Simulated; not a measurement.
# BaNaP2O7, a composed functional: a self-consistent calculation at fixed positions

Program: an electronic-structure code (development build), plane waves with its own PAW datasets. The cell is a crystal's, with a point defect. It was generated, and needn't be a real material.

## Input

Lengths are in Å, energies in eV and positions fractional. Keys for the starting density, mixing and convergence are left out.

```yaml
crystal:
  lattice:
    - [4.150116, 2.646231, -0.009576]
    - [4.161744, -2.664329, 0.010244]
    - [0.658403, 0.027827, -7.855565]
  atoms:
    - { symbol: Ba, position: [0.001176, 0.031924, 0.997662] }
    - { symbol: Na, position: [0.027575, 0.009765, 0.522472] }
    - { symbol: P, position: [0.603272, 0.626432, 0.707387] }
    - { symbol: P, position: [0.328459, 0.416278, 0.297079] }
    - { symbol: O, position: [0.26958, 0.723464, 0.676294] }
    - { symbol: O, position: [0.244565, 0.71403, 0.288818] }
    - { symbol: O, position: [0.732842, 0.314501, 0.700096] }
    - { symbol: O, position: [0.790408, 0.767552, 0.554168] }
    - { symbol: O, position: [0.227106, 0.251108, 0.434427] }
    - { symbol: O, position: [0.667769, 0.692626, 0.888588] }
    - { symbol: O, position: [0.292791, 0.324829, 0.099646] }
kpoints:
  mp_grid: { grid: [4, 4, 3], shift: [0.0, 0.0, 0.0] }
magnetization:
  spin_polarized: false
scf:
  occupations: { method: fermi_dirac }
  lower_state_search: "off"
hamiltonian:
  pseudopotentials: { kind: paw }
  xc: { exchange: slater, correlation: pbe }
total_charge: -1
basis:
  ecutwfc: 420
```

## Result

- Free energy: -12419.9904 eV per cell, -1129.0900 eV per atom (its zero depends on the PAW datasets)
- Energy extrapolated to zero smearing: -12419.9238 eV per cell
- Valence electrons: 72
- k-points at the start of the run: 26
- Spin: not polarised

Electrons near each atom are the smooth valence density's integral over a sphere (radii in Å: Ba 1.40, Na 1.40, P 1.39, O 0.95). The spheres may overlap, only waves up to 11 Å⁻¹ are summed, and the values aren't ionic charges.

| Atom | Electrons |
|---|---|
| Ba 1 | 7.32 |
| Na 2 | 9.55 |
| P 3 | 9.67 |
| P 4 | 8.98 |
| O 5 | 5.84 |
| O 6 | 6.03 |
| O 7 | 6.01 |
| O 8 | 5.58 |
| O 9 | 5.82 |
| O 10 | 5.77 |
| O 11 | 5.64 |

Long-wave Fourier components of the smooth valence density, as its integral over the cell times exp(-iG·r), in electrons:

| h k l | d, Å | Re | Im |
|---|---|---|---|
| 0 0 1 | 7.856 | -9.98 | 6.63 |
| 0 1 0 | 4.481 | 0.88 | 4.86 |
| 1 0 0 | 4.460 | 6.59 | -8.09 |
| 1 1 0 | 4.141 | 10.7 | -2.13 |
| 1 0 1 | 3.967 | -24.1 | 1.17 |
| 0 1 1 | 3.959 | -11.2 | -2.58 |
| 0 0 2 | 3.928 | 6.24 | -5.84 |
| 0 1 -1 | 3.829 | 3.44 | -3.01 |
| 1 1 1 | 3.796 | 7.08 | 5.84 |
| 1 0 -1 | 3.796 | 11.9 | 4.27 |
| 1 1 -1 | 3.543 | -14.0 | -6.90 |
| 1 0 2 | 3.026 | 12.6 | -0.05 |
| 0 1 2 | 3.012 | 12.1 | -5.41 |
| 1 1 2 | 2.977 | -3.85 | -7.40 |

This state isn't known to be the ground state.
